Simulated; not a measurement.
# Eu2Zn10, PBE: a self-consistent calculation at fixed positions

Program: an electronic-structure code (development build), plane waves with its own PAW datasets. The cell matches entry 1524570 of the Crystallography Open Database, at 0.991 times its volume per atom.

## Input

Lengths are in Å, energies in eV and positions fractional. Keys for the starting density, mixing and convergence are left out.

```yaml
crystal:
  lattice:
    - [2.7191785, 4.70975278, 0.0]
    - [8.15753551, -4.70975278, 0.0]
    - [0.0, 0.0, 4.27270989]
  atoms:
    - { symbol: Eu, position: [0.0, 0.0, 0.0] }
    - { symbol: Eu, position: [0.5, 0.5, 0.0] }
    - { symbol: Zn, position: [0.25, 0.25, 0.5] }
    - { symbol: Zn, position: [0.75, 0.75, 0.5] }
    - { symbol: Zn, position: [0.0, 0.5, 0.5] }
    - { symbol: Zn, position: [0.5, 0.0, 0.5] }
    - { symbol: Zn, position: [0.25, 0.75, 0.5] }
    - { symbol: Zn, position: [0.75, 0.25, 0.5] }
    - { symbol: Zn, position: [0.0, 0.3333, 0.0] }
    - { symbol: Zn, position: [0.5, 0.8333, 0.0] }
    - { symbol: Zn, position: [0.49995, 0.16665, 0.0] }
    - { symbol: Zn, position: [0.99995, 0.66665, 0.0] }
kpoints:
  mp_grid: { grid: [4, 2, 4], shift: [0.5, 0.5, 0.5] }
magnetization:
  spin_polarized: true
scf:
  occupations: { method: fermi_dirac }
hamiltonian:
  pseudopotentials: { kind: paw }
  xc: pbe
basis:
  ecutwfc: 420
```

## Result

- Free energy: -50726.6560 eV per cell, -4227.2213 eV per atom (its zero depends on the PAW datasets)
- Energy extrapolated to zero smearing: -50726.5312 eV per cell
- Valence electrons: 154
- k-points at the start of the run: 16 (the crystal's symmetry wasn't imposed)
- Spin: collinear
- Total spin moment of the cell: about 0.0 μB

Electrons near each atom are the smooth valence density's integral over a sphere (radii in Å: Eu 1.40, Zn 1.40). The spheres may overlap, only waves up to 11 Å⁻¹ are summed, and the values aren't ionic charges. The spin moments are the program's own, from other spheres that don't overlap.

| Atom | Electrons | Spin moment, μB |
|---|---|---|
| Eu 1 | 14.78 | -6.70 |
| Eu 2 | 14.78 | 6.70 |
| Zn 3 | 11.35 | 0.00 |
| Zn 4 | 11.35 | 0.00 |
| Zn 5 | 11.34 | 0.00 |
| Zn 6 | 11.34 | 0.00 |
| Zn 7 | 11.35 | 0.00 |
| Zn 8 | 11.35 | 0.00 |
| Zn 9 | 11.40 | 0.00 |
| Zn 10 | 11.40 | 0.00 |
| Zn 11 | 11.40 | 0.00 |
| Zn 12 | 11.40 | 0.00 |

Long-wave Fourier components of the smooth valence density, as its integral over the cell times exp(-iG·r), in electrons:

| h k l | d, Å | Re | Im |
|---|---|---|---|
| 0 2 0 | 4.710 | -14.7 | -0.01 |
| 1 1 0 | 4.710 | -14.7 | -0.01 |
| 1 -1 0 | 4.710 | -14.7 | 0.00 |
| 0 0 1 | 4.273 | 4.98 | 0.00 |
| 0 2 1 | 3.164 | 20.2 | -0.01 |
| 0 2 -1 | 3.164 | 20.2 | -0.01 |
| 1 1 1 | 3.164 | 20.2 | -0.01 |
| 1 1 -1 | 3.164 | 20.2 | -0.01 |
| 1 -1 1 | 3.164 | 20.2 | 0.00 |
| 1 -1 -1 | 3.164 | 20.2 | 0.00 |
| 1 3 0 | 2.719 | 33.4 | 0.02 |
| 1 -3 0 | 2.719 | 33.4 | -0.01 |
| 2 0 0 | 2.719 | 33.4 | 0.01 |
| 0 4 0 | 2.355 | 43.9 | -0.01 |

This state isn't known to be the ground state.
